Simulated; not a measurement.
# HoSi2Ir2, PBE: a self-consistent calculation at fixed positions

Program: an electronic-structure code (development build), plane waves with its own PAW datasets. The cell is a known structure type with other elements put in, then strained and with its atoms displaced. It was generated, and needn't be a real material.

## Input

Lengths are in Å, energies in eV and positions fractional. Keys for the starting density, mixing and convergence are left out.

```yaml
crystal:
  lattice:
    - [-0.084297, 3.765441, 0.043954]
    - [3.894829, -0.084297, -0.016776]
    - [1.926077, 1.786045, -4.958507]
  atoms:
    - { symbol: Ho, position: [0.969226, 0.960198, 0.002496] }
    - { symbol: Si, position: [0.335742, 0.345515, 0.268904] }
    - { symbol: Si, position: [0.618993, 0.628525, 0.735807] }
    - { symbol: Ir, position: [0.734107, 0.253579, 0.500015] }
    - { symbol: Ir, position: [0.260114, 0.768492, 0.489552] }
kpoints:
  mp_grid: { grid: [5, 5, 4], shift: [0.5, 0.5, 0.5] }
magnetization:
  spin_polarized: false
scf:
  occupations: { method: fermi_dirac }
  lower_state_search: "off"
hamiltonian:
  pseudopotentials: { kind: paw }
  xc: pbe
basis:
  ecutwfc: 420
```

## Result

- Free energy: -36461.9615 eV per cell, -7292.3923 eV per atom (its zero depends on the PAW datasets)
- Energy extrapolated to zero smearing: -36461.6338 eV per cell
- Valence electrons: 63
- k-points at the start of the run: 50
- Spin: not polarised

Electrons near each atom are the smooth valence density's integral over a sphere (radii in Å: Ho 1.40, Si 1.40, Ir 1.40). The spheres may overlap, only waves up to 11 Å⁻¹ are summed, and the values aren't ionic charges.

| Atom | Electrons |
|---|---|
| Ho 1 | 19.13 |
| Si 2 | 5.00 |
| Si 3 | 4.73 |
| Ir 4 | 16.85 |
| Ir 5 | 16.87 |

Long-wave Fourier components of the smooth valence density, as its integral over the cell times exp(-iG·r), in electrons:

| h k l | d, Å | Re | Im |
|---|---|---|---|
| 0 0 1 | 4.971 | -10.7 | -1.18 |
| 0 1 1 | 3.634 | 12.1 | 3.43 |
| 0 1 0 | 3.615 | 13.8 | 3.55 |
| 1 0 0 | 3.545 | 10.9 | 2.58 |
| 1 0 1 | 3.493 | 13.6 | 2.43 |
| 1 -1 0 | 2.766 | -3.80 | -2.24 |
| 1 1 1 | 2.647 | -4.70 | 5.81 |
| 0 1 2 | 2.533 | 12.3 | 2.67 |
| 1 0 -1 | 2.515 | 14.5 | 2.61 |
| 0 1 -1 | 2.514 | 11.2 | 3.37 |
| 0 0 2 | 2.486 | 26.4 | 0.73 |
| 1 0 2 | 2.460 | 12.1 | 1.96 |
| 1 -1 -1 | 2.440 | 27.0 | 0.38 |
| 1 -1 1 | 2.395 | 26.3 | 1.01 |

This state isn't known to be the ground state.
